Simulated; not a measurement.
# Sr6, PBE: a self-consistent calculation at fixed positions

Program: an electronic-structure code (development build), plane waves with its own PAW datasets. The cell is a slab in vacuum. It was generated, and needn't be a real material.

## Input

Lengths are in Å, energies in eV and positions fractional. Keys for the starting density, mixing and convergence are left out.

```yaml
crystal:
  lattice:
    - [8.240533, 0.0, 0.0]
    - [0.417983, -3.517522, 0.0]
    - [0.0, 0.0, 22.49129489]
  atoms:
    - { symbol: Sr, position: [0.160011, 0.197252, 0.37792399] }
    - { symbol: Sr, position: [0.507102, 0.640439, 0.42601785] }
    - { symbol: Sr, position: [0.855321, 0.046289, 0.47988569] }
    - { symbol: Sr, position: [0.207011, 0.406093, 0.5174056] }
    - { symbol: Sr, position: [0.545765, 0.835076, 0.56794314] }
    - { symbol: Sr, position: [0.901225, 0.241527, 0.62207601] }
kpoints:
  mp_grid: { grid: [3, 5, 1], shift: [0.5, 0.5, 0.0] }
magnetization:
  spin_polarized: false
scf:
  occupations: { method: fermi_dirac, width: 0.0113 }
  lower_state_search: "off"
hamiltonian:
  pseudopotentials: { kind: paw }
  xc: pbe
efield:
  axis: 3
  dipole_correction: true
basis:
  ecutwfc: 420
```

## Result

- Free energy: -21259.5984 eV per cell, -3543.2664 eV per atom (its zero depends on the PAW datasets)
- Energy extrapolated to zero smearing: -21259.5960 eV per cell
- Valence electrons: 60
- k-points at the start of the run: 8
- Spin: not polarised

Electrons near each atom are the smooth valence density's integral over a sphere (radii in Å: Sr 1.40). The spheres may overlap, only waves up to 11 Å⁻¹ are summed, and the values aren't ionic charges.

| Atom | Electrons |
|---|---|
| Sr 1 | 8.11 |
| Sr 2 | 8.17 |
| Sr 3 | 8.19 |
| Sr 4 | 8.21 |
| Sr 5 | 8.17 |
| Sr 6 | 8.09 |

Long-wave Fourier components of the smooth valence density, as its integral over the cell times exp(-iG·r), in electrons:

| h k l | d, Å | Re | Im |
|---|---|---|---|
| 0 0 1 | 22.491 | -51.4 | -0.50 |
| 0 0 2 | 11.246 | 30.7 | 0.76 |
| 1 0 0 | 8.183 | 2.30 | -0.96 |
| 1 0 1 | 7.690 | -8.22 | 2.24 |
| 1 0 -1 | 7.690 | 6.84 | -1.08 |
| 0 0 3 | 7.497 | -8.88 | -0.64 |
| 1 0 2 | 6.617 | 7.27 | -1.92 |
| 1 0 -2 | 6.617 | -12.3 | 2.32 |
| 0 0 4 | 5.623 | -4.65 | 0.23 |
| 1 0 3 | 5.528 | -1.45 | 0.38 |
| 1 0 -3 | 5.528 | 9.32 | -1.66 |
| 1 0 4 | 4.634 | -3.99 | 1.22 |
| 1 0 -4 | 4.634 | 1.62 | -0.78 |
| 0 0 5 | 4.498 | 7.38 | 0.29 |

This state isn't known to be the ground state.
